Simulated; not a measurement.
# Os3Si4La2, r2SCAN: a self-consistent calculation at fixed positions

Program: an electronic-structure code (development build), plane waves with its own PAW datasets. The cell is a crystal's, with a point defect. It was generated, and needn't be a real material.

## Input

Lengths are in Å, energies in eV and positions fractional. Keys for the starting density, mixing and convergence are left out.

```yaml
crystal:
  lattice:
    - [-2.054535, 6.203819, 4.947633]
    - [4.139983, -5.1e-05, 0.012967]
    - [2.054433, 2.077532, -4.959687]
  atoms:
    - { symbol: Os, position: [0.363178, 0.259198, 0.858114] }
    - { symbol: Os, position: [0.83371, 0.266516, 0.362628] }
    - { symbol: Os, position: [0.126607, 0.843879, 0.659764] }
    - { symbol: Si, position: [0.17562, 0.404106, 0.439169] }
    - { symbol: Si, position: [0.673364, 0.427098, 0.978131] }
    - { symbol: Si, position: [0.287375, 0.636458, 0.070191] }
    - { symbol: Si, position: [0.807162, 0.559972, 0.559926] }
    - { symbol: La, position: [0.985204, 0.972449, 0.012515] }
    - { symbol: La, position: [0.506763, 0.053866, 0.469972] }
kpoints:
  mp_grid: { grid: [3, 5, 4], shift: [0.0, 0.0, 0.0] }
magnetization:
  spin_polarized: false
scf:
  occupations: { method: methfessel_paxton, width: 0.1342 }
  lower_state_search: "off"
hamiltonian:
  pseudopotentials: { kind: paw }
  xc: r2scan
basis:
  ecutwfc: 500
```

## Result

- Free energy: -49279.6998 eV per cell, -5475.5222 eV per atom (its zero depends on the PAW datasets)
- Energy extrapolated to zero smearing: -49279.7010 eV per cell
- Valence electrons: 86
- k-points at the start of the run: 31
- Spin: not polarised

Electrons near each atom are the smooth valence density's integral over a sphere (radii in Å: Os 1.40, Si 1.40, La 1.40). The spheres may overlap, only waves up to 11 Å⁻¹ are summed, and the values aren't ionic charges.

| Atom | Electrons |
|---|---|
| Os 1 | 15.16 |
| Os 2 | 15.51 |
| Os 3 | 15.29 |
| Si 4 | 4.09 |
| Si 5 | 3.95 |
| Si 6 | 3.94 |
| Si 7 | 4.25 |
| La 8 | 8.33 |
| La 9 | 8.32 |

Long-wave Fourier components of the smooth valence density, as its integral over the cell times exp(-iG·r), in electrons:

| h k l | d, Å | Re | Im |
|---|---|---|---|
| 1 0 0 | 7.635 | 8.32 | -7.73 |
| 0 0 1 | 5.177 | -7.08 | 8.46 |
| 1 0 -1 | 4.963 | -24.6 | -5.18 |
| 0 1 0 | 3.829 | 9.24 | -13.8 |
| 1 0 1 | 3.825 | 14.8 | -9.90 |
| 2 0 0 | 3.818 | -1.43 | 9.21 |
| 1 -1 -1 | 3.812 | 3.33 | -14.5 |
| 1 -1 0 | 3.645 | -4.09 | -15.2 |
| 0 1 1 | 3.637 | -9.97 | 3.19 |
| 2 0 -1 | 3.576 | -4.87 | 5.45 |
| 1 1 0 | 3.237 | 10.9 | 5.13 |
| 2 -1 -1 | 3.222 | 1.36 | 15.4 |
| 2 -1 0 | 2.928 | -12.2 | -10.2 |
| 1 1 1 | 2.928 | -12.3 | 3.34 |

This state isn't known to be the ground state.
